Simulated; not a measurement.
# Se8Cu2Re2Sm4, PBE: a self-consistent calculation at fixed positions

Program: an electronic-structure code (development build), plane waves with its own PAW datasets. The cell is a slab in vacuum. It was generated, and needn't be a real material.

## Input

Lengths are in Å, energies in eV and positions fractional. Keys for the starting density, mixing and convergence are left out.

```yaml
crystal:
  lattice:
    - [13.400909, 0.0, 0.0]
    - [0.017119, 3.90384, 0.0]
    - [0.0, 0.0, 19.361031]
  atoms:
    - { symbol: Se, position: [0.389592, 0.750711, 0.333926] }
    - { symbol: Se, position: [0.883508, 0.761522, 0.011409] }
    - { symbol: Se, position: [0.614963, 0.753925, 0.01675] }
    - { symbol: Se, position: [0.117871, 0.726832, 0.340627] }
    - { symbol: Se, position: [0.75272, 0.740241, 0.225589] }
    - { symbol: Se, position: [0.245511, 0.7716, 0.113662] }
    - { symbol: Cu, position: [0.746295, 0.255824, 0.285001] }
    - { symbol: Cu, position: [0.247698, 0.275822, 0.061597] }
    - { symbol: Re, position: [0.747778, 0.237194, 0.093015] }
    - { symbol: Re, position: [0.264764, 0.256971, 0.24642] }
    - { symbol: Se, position: [0.001886, 0.280807, 0.172877] }
    - { symbol: Se, position: [0.489181, 0.254775, 0.173799] }
    - { symbol: Sm, position: [0.938167, 0.752104, 0.268472] }
    - { symbol: Sm, position: [0.430949, 0.713266, 0.080425] }
    - { symbol: Sm, position: [0.066397, 0.727797, 0.074393] }
    - { symbol: Sm, position: [0.561665, 0.740845, 0.266164] }
kpoints:
  mp_grid: { grid: [2, 5, 1], shift: [0.5, 0.0, 0.0] }
magnetization:
  spin_polarized: false
scf:
  occupations: { method: fermi_dirac }
  lower_state_search: "off"
hamiltonian:
  pseudopotentials: { kind: paw }
  xc: pbe
basis:
  ecutwfc: 420
```

## Result

- Free energy: -111695.3040 eV per cell, -6980.9565 eV per atom (its zero depends on the PAW datasets)
- Energy extrapolated to zero smearing: -111693.5713 eV per cell
- Valence electrons: 260
- k-points at the start of the run: 5
- Spin: not polarised

Electrons near each atom are the smooth valence density's integral over a sphere (radii in Å: Se 1.40, Cu 1.40, Re 1.40, Sm 1.40). The spheres may overlap, only waves up to 11 Å⁻¹ are summed, and the values aren't ionic charges.

| Atom | Electrons |
|---|---|
| Se 1 | 14.85 |
| Se 2 | 14.82 |
| Se 3 | 14.82 |
| Se 4 | 14.76 |
| Se 5 | 15.35 |
| Se 6 | 15.54 |
| Cu 7 | 18.67 |
| Cu 8 | 18.86 |
| Re 9 | 12.91 |
| Re 10 | 12.88 |
| Se 11 | 15.11 |
| Se 12 | 15.14 |
| Sm 13 | 13.82 |
| Sm 14 | 13.88 |
| Sm 15 | 13.88 |
| Sm 16 | 13.85 |

Long-wave Fourier components of the smooth valence density, as its integral over the cell times exp(-iG·r), in electrons:

| h k l | d, Å | Re | Im |
|---|---|---|---|
| 0 0 1 | 19.361 | 94.3 | -178 |
| 1 0 0 | 13.401 | -1.42 | -2.02 |
| 1 0 1 | 11.019 | -0.83 | 2.30 |
| 1 0 -1 | 11.019 | 1.84 | -3.09 |
| 0 0 2 | 9.681 | -38.0 | -59.8 |
| 1 0 2 | 7.847 | -7.04 | -13.9 |
| 1 0 -2 | 7.847 | 14.5 | -15.7 |
| 2 0 0 | 6.700 | -16.8 | 2.14 |
| 0 0 3 | 6.454 | 40.0 | -8.65 |
| 2 0 1 | 6.332 | -5.69 | 11.1 |
| 2 0 -1 | 6.332 | -11.1 | -10.4 |
| 1 0 3 | 5.814 | -45.5 | 4.17 |
| 1 0 -3 | 5.814 | 47.7 | 8.74 |
| 2 0 2 | 5.509 | -0.57 | -0.45 |

This state isn't known to be the ground state.
